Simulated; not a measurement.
# Cl6Pd2Be, PBE: a self-consistent calculation at fixed positions

Program: an electronic-structure code (development build), plane waves with its own PAW datasets. The cell is a crystal's, with a point defect. It was generated, and needn't be a real material.

## Input

Lengths are in Å, energies in eV and positions fractional. Keys for the starting density, mixing and convergence are left out.

```yaml
crystal:
  lattice:
    - [3.092154, 5.263368, -0.035087]
    - [3.093354, -5.264061, 0.038103]
    - [2.058676, 0.040234, -5.81963]
  atoms:
    - { symbol: Cl, position: [0.262263, 0.214078, 0.801148] }
    - { symbol: Cl, position: [0.799472, 0.784718, 0.226621] }
    - { symbol: Cl, position: [0.456049, 0.089767, 0.186948] }
    - { symbol: Cl, position: [0.972294, 0.640706, 0.784073] }
    - { symbol: Cl, position: [0.580053, 0.96698, 0.748627] }
    - { symbol: Cl, position: [0.086981, 0.416011, 0.20297] }
    - { symbol: Pd, position: [0.141299, 0.836157, 0.986431] }
    - { symbol: Pd, position: [0.827924, 0.171053, 0.997172] }
    - { symbol: Be, position: [0.606619, 0.403548, 0.441309] }
kpoints:
  mp_grid: { grid: [4, 4, 3], shift: [0.5, 0.0, 0.5] }
magnetization:
  spin_polarized: false
scf:
  occupations: { method: fermi_dirac }
  lower_state_search: "off"
hamiltonian:
  pseudopotentials: { kind: paw }
  xc: pbe
basis:
  ecutwfc: 420
```

## Result

- Free energy: -20514.8619 eV per cell, -2279.4291 eV per atom (its zero depends on the PAW datasets)
- Energy extrapolated to zero smearing: -20514.7385 eV per cell
- Valence electrons: 80
- k-points at the start of the run: 24
- Spin: not polarised

Electrons near each atom are the smooth valence density's integral over a sphere (radii in Å: Cl 1.28, Pd 1.40, Be 1.31). The spheres may overlap, only waves up to 11 Å⁻¹ are summed, and the values aren't ionic charges.

| Atom | Electrons |
|---|---|
| Cl 1 | 6.43 |
| Cl 2 | 6.44 |
| Cl 3 | 6.39 |
| Cl 4 | 6.68 |
| Cl 5 | 6.22 |
| Cl 6 | 6.24 |
| Pd 7 | 18.23 |
| Pd 8 | 17.56 |
| Be 9 | 1.31 |

Long-wave Fourier components of the smooth valence density, as its integral over the cell times exp(-iG·r), in electrons:

| h k l | d, Å | Re | Im |
|---|---|---|---|
| 0 0 1 | 5.820 | 38.1 | 1.57 |
| 1 -1 0 | 5.263 | -15.9 | -5.23 |
| 0 1 0 | 5.112 | 18.3 | -1.20 |
| 1 0 0 | 5.091 | 17.2 | 1.37 |
| 1 0 1 | 4.563 | 20.6 | -0.85 |
| 0 1 1 | 4.535 | 13.8 | 1.34 |
| 1 -1 1 | 3.931 | -9.39 | -4.08 |
| 1 -1 -1 | 3.877 | -15.7 | -0.58 |
| 0 1 -1 | 3.391 | 13.9 | -4.09 |
| 1 0 -1 | 3.368 | 11.8 | -0.43 |
| 1 1 1 | 3.045 | 18.2 | 4.05 |
| 1 -2 0 | 3.013 | -24.8 | -4.33 |
| 2 -1 0 | 3.000 | -20.5 | -4.52 |
| 1 0 2 | 2.930 | 13.3 | 3.96 |

This state isn't known to be the ground state.
